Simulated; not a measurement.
# Cs2TeBr6Sb, PBE: a self-consistent calculation at fixed positions

Program: an electronic-structure code (development build), plane waves with its own PAW datasets. The cell is a crystal's, with a point defect. It was generated, and needn't be a real material.

## Input

Lengths are in Å, energies in eV and positions fractional. Keys for the starting density, mixing and convergence are left out.

```yaml
crystal:
  lattice:
    - [-0.04481, 5.616363, 5.708112]
    - [5.701501, -0.046194, 5.709496]
    - [5.704821, 5.621068, -0.049514]
  atoms:
    - { symbol: Cs, position: [0.25243, 0.227468, 0.248745] }
    - { symbol: Cs, position: [0.778382, 0.713652, 0.748743] }
    - { symbol: Te, position: [0.997643, 0.995805, 0.032145] }
    - { symbol: Br, position: [0.753728, 0.234761, 0.243678] }
    - { symbol: Br, position: [0.223413, 0.762788, 0.233202] }
    - { symbol: Br, position: [0.250992, 0.778882, 0.745261] }
    - { symbol: Br, position: [0.768772, 0.242429, 0.749552] }
    - { symbol: Br, position: [0.244626, 0.219192, 0.764026] }
    - { symbol: Br, position: [0.747907, 0.792895, 0.235276] }
    - { symbol: Sb, position: [0.595227, 0.437827, 0.468689] }
kpoints:
  mp_grid: { grid: [3, 3, 3], shift: [0.0, 0.5, 0.5] }
magnetization:
  spin_polarized: false
scf:
  occupations: { method: fermi_dirac }
  lower_state_search: "off"
hamiltonian:
  pseudopotentials: { kind: paw }
  xc: pbe
basis:
  ecutwfc: 420
```

## Result

- Free energy: -41511.5079 eV per cell, -4151.1508 eV per atom (its zero depends on the PAW datasets)
- Energy extrapolated to zero smearing: -41511.4241 eV per cell
- Valence electrons: 91
- k-points at the start of the run: 14
- Spin: not polarised

Electrons near each atom are the smooth valence density's integral over a sphere (radii in Å: Cs 1.40, Te 1.40, Br 1.40, Sb 1.40). The spheres may overlap, only waves up to 11 Å⁻¹ are summed, and the values aren't ionic charges.

| Atom | Electrons |
|---|---|
| Cs 1 | 6.67 |
| Cs 2 | 6.67 |
| Te 3 | 14.18 |
| Br 4 | 6.24 |
| Br 5 | 6.16 |
| Br 6 | 6.03 |
| Br 7 | 6.11 |
| Br 8 | 6.06 |
| Br 9 | 6.11 |
| Sb 10 | 13.04 |

Long-wave Fourier components of the smooth valence density, as its integral over the cell times exp(-iG·r), in electrons:

| h k l | d, Å | Re | Im |
|---|---|---|---|
| 0 0 1 | 6.603 | 2.47 | -5.05 |
| 0 1 0 | 6.599 | 6.28 | -4.80 |
| 1 0 0 | 6.596 | 6.06 | 7.28 |
| 1 1 1 | 6.528 | 4.96 | -1.93 |
| 1 1 0 | 5.733 | 24.2 | -3.57 |
| 0 1 1 | 5.725 | 22.3 | 2.30 |
| 1 0 1 | 5.641 | 23.5 | -6.55 |
| 1 0 -1 | 4.068 | 19.4 | -6.23 |
| 0 1 -1 | 4.039 | 22.8 | 6.56 |
| 1 2 1 | 4.034 | 22.6 | 6.43 |
| 1 -1 0 | 4.033 | 17.8 | -11.8 |
| 1 1 2 | 4.004 | 22.2 | -2.22 |
| 2 1 1 | 4.003 | 21.1 | -8.91 |
| 1 1 -1 | 3.466 | -2.09 | 6.51 |

This state isn't known to be the ground state.
